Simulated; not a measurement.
# PbVO3, PBE: a self-consistent calculation at fixed positions

Program: an electronic-structure code (development build), plane waves with its own PAW datasets. The cell is strained, with displaced atoms. It was generated, and needn't be a real material.

## Input

Lengths are in Å, energies in eV and positions fractional. Keys for the starting density, mixing and convergence are left out.

```yaml
crystal:
  lattice:
    - [3.843625, -0.003451, -0.004833]
    - [-0.003451, 3.844551, -0.001871]
    - [-0.005908, -0.002287, 4.696448]
  atoms:
    - { symbol: Pb, position: [0.010504, 0.999785, 0.994253] }
    - { symbol: V, position: [0.508984, 0.4891, 0.567182] }
    - { symbol: O, position: [0.502814, 0.504219, 0.206873] }
    - { symbol: O, position: [0.49243, 0.005081, 0.696662] }
    - { symbol: O, position: [0.005598, 0.505677, 0.689782] }
kpoints:
  mp_grid: { grid: [5, 5, 4], shift: [0.0, 0.5, 0.5] }
magnetization:
  spin_polarized: false
scf:
  occupations: { method: cold, width: 0.0506 }
  lower_state_search: "off"
hamiltonian:
  pseudopotentials: { kind: paw }
  xc: pbe
basis:
  ecutwfc: 420
```

## Result

- Free energy: -16522.7594 eV per cell, -3304.5519 eV per atom (its zero depends on the PAW datasets)
- Energy extrapolated to zero smearing: -16522.7589 eV per cell
- Valence electrons: 45
- k-points at the start of the run: 50
- Spin: not polarised

Electrons near each atom are the smooth valence density's integral over a sphere (radii in Å: Pb 1.40, V 1.40, O 0.95). The spheres may overlap, only waves up to 11 Å⁻¹ are summed, and the values aren't ionic charges.

| Atom | Electrons |
|---|---|
| Pb 1 | 11.92 |
| V 2 | 13.22 |
| O 3 | 5.65 |
| O 4 | 5.68 |
| O 5 | 5.67 |

Long-wave Fourier components of the smooth valence density, as the integral over the cell of the density times exp(-iG·r), in electrons:

| h k l | d, Å | Re | Im |
|---|---|---|---|
| 0 0 1 | 4.696 | -1.48 | 9.49 |
| 0 1 0 | 3.845 | -5.28 | -0.49 |
| 1 0 0 | 3.844 | -5.31 | -0.39 |
| 1 0 -1 | 2.978 | 13.3 | -1.87 |
| 0 1 -1 | 2.976 | 13.5 | -0.73 |
| 0 1 1 | 2.974 | 14.2 | 1.80 |
| 1 0 1 | 2.971 | 13.7 | 0.38 |
| 1 -1 0 | 2.721 | 10.0 | -1.70 |
| 1 1 0 | 2.716 | 10.1 | -0.28 |
| 1 -1 -1 | 2.355 | 2.30 | 8.07 |
| 1 1 -1 | 2.353 | 3.29 | 6.98 |
| 1 -1 1 | 2.353 | 3.64 | -7.04 |
| 1 1 1 | 2.349 | 2.54 | -8.06 |
| 0 0 2 | 2.348 | 1.37 | -11.5 |

This state isn't known to be the ground state.
